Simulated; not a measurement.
# Te4K3Na4, r2SCAN: a self-consistent calculation at fixed positions

Program: an electronic-structure code (development build), plane waves with its own PAW datasets. The cell is a crystal's, with a point defect. It was generated, and needn't be a real material.

## Input

Lengths are in Å, energies in eV and positions fractional. Keys for the starting density, mixing and convergence are left out.

```yaml
crystal:
  lattice:
    - [8.362691, 0.26751, 0.136033]
    - [0.161178, 4.929805, -0.030275]
    - [0.147911, -0.054635, 9.643312]
  atoms:
    - { symbol: Te, position: [0.280599, 0.205724, 0.910794] }
    - { symbol: Te, position: [0.203225, 0.717016, 0.418853] }
    - { symbol: Te, position: [0.796875, 0.224457, 0.620878] }
    - { symbol: Te, position: [0.718489, 0.755956, 0.098771] }
    - { symbol: K, position: [0.005662, 0.184289, 0.184993] }
    - { symbol: K, position: [0.499698, 0.742788, 0.694081] }
    - { symbol: K, position: [0.556528, 0.214204, 0.287426] }
    - { symbol: Na, position: [0.147712, 0.23931, 0.55452] }
    - { symbol: Na, position: [0.35731, 0.786543, 0.080625] }
    - { symbol: Na, position: [0.672052, 0.314893, 0.910426] }
    - { symbol: Na, position: [0.843279, 0.728821, 0.416733] }
kpoints:
  mp_grid: { grid: [2, 4, 2], shift: [0.0, 0.0, 0.5] }
magnetization:
  spin_polarized: false
scf:
  occupations: { method: fermi_dirac }
  lower_state_search: "off"
hamiltonian:
  pseudopotentials: { kind: paw }
  xc: r2scan
basis:
  ecutwfc: 500
```

## Result

- Free energy: -38571.4369 eV per cell, -3506.4943 eV per atom (its zero depends on the PAW datasets)
- Energy extrapolated to zero smearing: -38571.3216 eV per cell
- Valence electrons: 127
- k-points at the start of the run: 8
- Spin: not polarised

Electrons near each atom are the smooth valence density's integral over a sphere (radii in Å: Te 1.40, K 1.40, Na 1.40). The spheres may overlap, only waves up to 11 Å⁻¹ are summed, and the values aren't ionic charges.

| Atom | Electrons |
|---|---|
| Te 1 | 14.12 |
| Te 2 | 14.19 |
| Te 3 | 14.13 |
| Te 4 | 14.21 |
| K 5 | 7.83 |
| K 6 | 7.83 |
| K 7 | 7.85 |
| Na 8 | 8.34 |
| Na 9 | 8.32 |
| Na 10 | 8.28 |
| Na 11 | 8.26 |

Long-wave Fourier components of the smooth valence density, as its integral over the cell times exp(-iG·r), in electrons:

| h k l | d, Å | Re | Im |
|---|---|---|---|
| 0 0 1 | 9.639 | -1.27 | -6.53 |
| 1 0 0 | 8.346 | -4.15 | 3.60 |
| 1 0 1 | 6.413 | -19.6 | -4.63 |
| 1 0 -1 | 6.211 | -20.5 | 7.81 |
| 0 1 0 | 4.922 | 5.62 | -5.25 |
| 0 0 2 | 4.819 | 18.4 | -6.59 |
| 0 1 -1 | 4.407 | -19.2 | -1.96 |
| 1 1 0 | 4.365 | 1.81 | -11.6 |
| 0 1 1 | 4.360 | 27.6 | -5.35 |
| 1 0 2 | 4.233 | 29.9 | -12.4 |
| 2 0 0 | 4.173 | -35.3 | -3.96 |
| 1 -1 0 | 4.124 | -0.37 | 4.76 |
| 1 0 -2 | 4.117 | -14.2 | -8.27 |
| 1 1 1 | 3.984 | -5.18 | -6.50 |

This state isn't known to be the ground state.
